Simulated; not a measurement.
# MnBi2Te4, RPBE +U: a self-consistent calculation at fixed positions

Program: an electronic-structure code (development build), plane waves with its own PAW datasets. The cell is strained, with displaced atoms. It was generated, and needn't be a real material.

## Input

Lengths are in Å, energies in eV and positions fractional. Keys for the starting density, mixing and convergence are left out.

```yaml
crystal:
  lattice:
    - [2.172712, 3.681451, -0.080965]
    - [-2.070473, 3.622423, -0.063042]
    - [-0.090476, -2.696248, 13.868017]
  atoms:
    - { symbol: Mn, position: [0.992318, 0.117865, 0.00119] }
    - { symbol: Bi, position: [0.38464, 0.418937, 0.281756] }
    - { symbol: Bi, position: [0.5777, 0.590158, 0.714233] }
    - { symbol: Te, position: [0.019325, 0.246254, 0.384069] }
    - { symbol: Te, position: [0.909681, 0.856511, 0.58817] }
    - { symbol: Te, position: [0.298665, 0.284359, 0.884065] }
    - { symbol: Te, position: [0.796341, 0.70921, 0.121494] }
kpoints:
  mp_grid: { grid: [5, 5, 2], shift: [0.0, 0.5, 0.0] }
magnetization:
  spin_polarized: true
  magnetic_field: 192.24
scf:
  occupations: { method: fermi_dirac }
hamiltonian:
  pseudopotentials: { kind: paw }
  xc: rpbe
  hubbard:
    projectors: all-electron-ortho-atomic
    sites: [{ species: Mn, l: d, u: 5.52, j: 0.81 }]
basis:
  ecutwfc: 420
```

## Result

- Free energy: -56681.4764 eV per cell, -8097.3538 eV per atom (its zero depends on the PAW datasets)
- Energy extrapolated to zero smearing: -56681.4643 eV per cell
- Valence electrons: 109
- k-points at the start of the run: 26
- Spin: collinear
- Total spin moment of the cell: about 5.0 μB

Electrons near each atom are the smooth valence density's integral over a sphere (radii in Å: Mn 1.40, Bi 1.40, Te 1.40). The spheres may overlap, only waves up to 11 Å⁻¹ are summed, and the values aren't ionic charges. The spin moments are the program's own, from other spheres that don't overlap.

| Atom | Electrons | Spin moment, μB |
|---|---|---|
| Mn 1 | 13.85 | 4.42 |
| Bi 2 | 12.90 | 0.02 |
| Bi 3 | 12.70 | 0.03 |
| Te 4 | 14.27 | 0.01 |
| Te 5 | 14.10 | 0.02 |
| Te 6 | 14.17 | -0.02 |
| Te 7 | 14.21 | -0.02 |

Eigenvalues of the Hubbard occupation matrices (spin up; spin down):

- Mn 1 3d: 0.99 0.99 1.00 1.00 1.00; 0.02 0.03 0.04 0.09 0.13

Long-wave Fourier components of the smooth valence density, as its integral over the cell times exp(-iG·r), in electrons:

| h k l | d, Å | Re | Im |
|---|---|---|---|
| 0 0 1 | 13.812 | 6.63 | -2.75 |
| 0 0 2 | 6.906 | 0.35 | 0.51 |
| 0 0 3 | 4.604 | 18.3 | 3.27 |
| 1 0 0 | 3.689 | 16.0 | 3.35 |
| 1 0 -1 | 3.671 | -1.36 | 4.66 |
| 1 1 -1 | 3.647 | -8.34 | -7.87 |
| 0 1 0 | 3.606 | -5.78 | -9.61 |
| 0 1 -1 | 3.578 | 8.72 | -11.2 |
| 1 1 0 | 3.570 | -3.83 | -0.79 |
| 1 1 -2 | 3.484 | -7.61 | -2.31 |
| 1 0 1 | 3.466 | -1.51 | -11.0 |
| 0 0 4 | 3.453 | -14.5 | -4.31 |
| 1 0 -2 | 3.421 | -1.31 | 6.93 |
| 0 1 1 | 3.407 | -4.37 | -3.26 |

This state isn't known to be the ground state.
